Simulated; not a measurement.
# Cs2Fe4S6, PBE: a self-consistent calculation at fixed positions

Program: an electronic-structure code (development build), plane waves with its own PAW datasets. The cell is strained, with displaced atoms. It was generated, and needn't be a real material.

## Input

Lengths are in Å, energies in eV and positions fractional. Keys for the starting density, mixing and convergence are left out.

```yaml
crystal:
  lattice:
    - [4.666264, 5.781659, 0.00645]
    - [4.766573, -5.8641, -0.182275]
    - [0.101255, -0.089323, -5.56525]
  atoms:
    - { symbol: Cs, position: [0.666381, 0.340914, 0.793789] }
    - { symbol: Cs, position: [0.352766, 0.6811, 0.268532] }
    - { symbol: Fe, position: [0.857732, 0.855402, 0.03136] }
    - { symbol: Fe, position: [0.145242, 0.14803, 0.48644] }
    - { symbol: Fe, position: [0.127757, 0.136234, 0.019576] }
    - { symbol: Fe, position: [0.895459, 0.875871, 0.443508] }
    - { symbol: S, position: [0.090595, 0.881851, 0.728858] }
    - { symbol: S, position: [0.886152, 0.091133, 0.255547] }
    - { symbol: S, position: [0.60101, 0.802839, 0.741735] }
    - { symbol: S, position: [0.371027, 0.165717, 0.192946] }
    - { symbol: S, position: [0.825324, 0.619433, 0.222299] }
    - { symbol: S, position: [0.172859, 0.369071, 0.733967] }
kpoints:
  mp_grid: { grid: [3, 3, 3], shift: [0.0, 0.0, 0.0] }
magnetization:
  spin_polarized: false
scf:
  occupations: { method: fermi_dirac }
  lower_state_search: "off"
hamiltonian:
  pseudopotentials: { kind: paw }
  xc: pbe
basis:
  ecutwfc: 420
```

## Result

- Free energy: -34680.8653 eV per cell, -2890.0721 eV per atom (its zero depends on the PAW datasets)
- Energy extrapolated to zero smearing: -34680.6759 eV per cell
- Valence electrons: 118
- k-points at the start of the run: 14
- Spin: not polarised

Electrons near each atom are the smooth valence density's integral over a sphere (radii in Å: Cs 1.40, Fe 1.40, S 1.32). The spheres may overlap, only waves up to 11 Å⁻¹ are summed, and the values aren't ionic charges.

| Atom | Electrons |
|---|---|
| Cs 1 | 6.70 |
| Cs 2 | 6.70 |
| Fe 3 | 16.24 |
| Fe 4 | 15.95 |
| Fe 5 | 16.18 |
| Fe 6 | 16.51 |
| S 7 | 5.41 |
| S 8 | 6.00 |
| S 9 | 5.13 |
| S 10 | 5.46 |
| S 11 | 5.49 |
| S 12 | 5.31 |

Long-wave Fourier components of the smooth valence density, as its integral over the cell times exp(-iG·r), in electrons:

| h k l | d, Å | Re | Im |
|---|---|---|---|
| 0 1 0 | 7.386 | 36.8 | 0.47 |
| 1 0 0 | 7.268 | 38.0 | -1.37 |
| 1 -1 0 | 5.820 | 59.9 | -1.08 |
| 0 0 1 | 5.560 | 2.50 | -10.6 |
| 1 1 0 | 4.714 | -3.01 | -1.87 |
| 0 1 1 | 4.550 | 5.06 | -8.79 |
| 1 0 1 | 4.434 | -1.09 | -1.73 |
| 1 0 -1 | 4.399 | -3.44 | 12.3 |
| 0 1 -1 | 4.342 | -6.38 | 7.66 |
| 1 -1 -1 | 4.086 | -0.16 | 7.44 |
| 1 -1 1 | 3.958 | 0.96 | -11.3 |
| 0 2 0 | 3.693 | -15.5 | 0.33 |
| 1 1 1 | 3.662 | 0.76 | 0.45 |
| 2 0 0 | 3.634 | -7.39 | 0.43 |

This state isn't known to be the ground state.
